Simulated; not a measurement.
# CrN2Br2, RPBE: a self-consistent calculation at fixed positions

Program: an electronic-structure code (development build), plane waves with its own PAW datasets. The cell is a known structure type with other elements put in, at an estimated volume. It was generated, and needn't be a real material.

## Input

Lengths are in Å, energies in eV and positions fractional. Keys for the starting density, mixing and convergence are left out.

```yaml
crystal:
  lattice:
    - [-3.9495774, 0.0, 0.0]
    - [0.0, -4.08824304, 4.08824304]
    - [0.0, 4.08824304, 4.08824304]
  atoms:
    - { symbol: Cr, position: [0.0, 0.0, 0.0] }
    - { symbol: "N", position: [0.0, 0.75, 0.25] }
    - { symbol: "N", position: [0.0, 0.25, 0.75] }
    - { symbol: Br, position: [0.5, 0.233, 0.233] }
    - { symbol: Br, position: [0.5, 0.767, 0.767] }
kpoints:
  mp_grid: { grid: [5, 3, 3], shift: [0.0, 0.0, 0.0] }
magnetization:
  spin_polarized: false
scf:
  occupations: { method: tetrahedron }
  lower_state_search: "off"
hamiltonian:
  pseudopotentials: { kind: paw }
  xc: rpbe
basis:
  ecutwfc: 420
```

## Result

- Free energy: -9724.3014 eV per cell, -1944.8603 eV per atom (its zero depends on the PAW datasets)
- Valence electrons: 38
- k-points at the start of the run: 12
- Spin: not polarised

Electrons near each atom are the smooth valence density's integral over a sphere (radii in Å: Cr 1.40, N 1.02, Br 1.40). The spheres may overlap, only waves up to 11 Å⁻¹ are summed, and the values aren't ionic charges.

| Atom | Electrons |
|---|---|
| Cr 1 | 13.09 |
| N 2 | 4.23 |
| N 3 | 4.23 |
| Br 4 | 5.89 |
| Br 5 | 5.89 |

Long-wave Fourier components of the smooth valence density, as its integral over the cell times exp(-iG·r), in electrons:

| h k l | d, Å | Re | Im |
|---|---|---|---|
| 0 0 1 | 5.782 | 13.3 | 0.00 |
| 0 1 0 | 5.782 | 13.3 | 0.00 |
| 0 1 1 | 4.088 | 10.4 | 0.00 |
| 0 1 -1 | 4.088 | 11.3 | 0.00 |
| 1 0 0 | 3.950 | 10.2 | 0.00 |
| 1 0 1 | 3.261 | 8.98 | 0.00 |
| 1 0 -1 | 3.261 | 8.98 | 0.00 |
| 1 1 0 | 3.261 | 8.98 | 0.00 |
| 1 -1 0 | 3.261 | 8.98 | 0.00 |
| 0 0 2 | 2.891 | -2.21 | 0.00 |
| 0 2 0 | 2.891 | -2.21 | 0.00 |
| 1 1 1 | 2.841 | 20.1 | 0.00 |
| 1 1 -1 | 2.841 | -2.15 | 0.00 |
| 1 -1 1 | 2.841 | -2.15 | 0.00 |

This state isn't known to be the ground state.
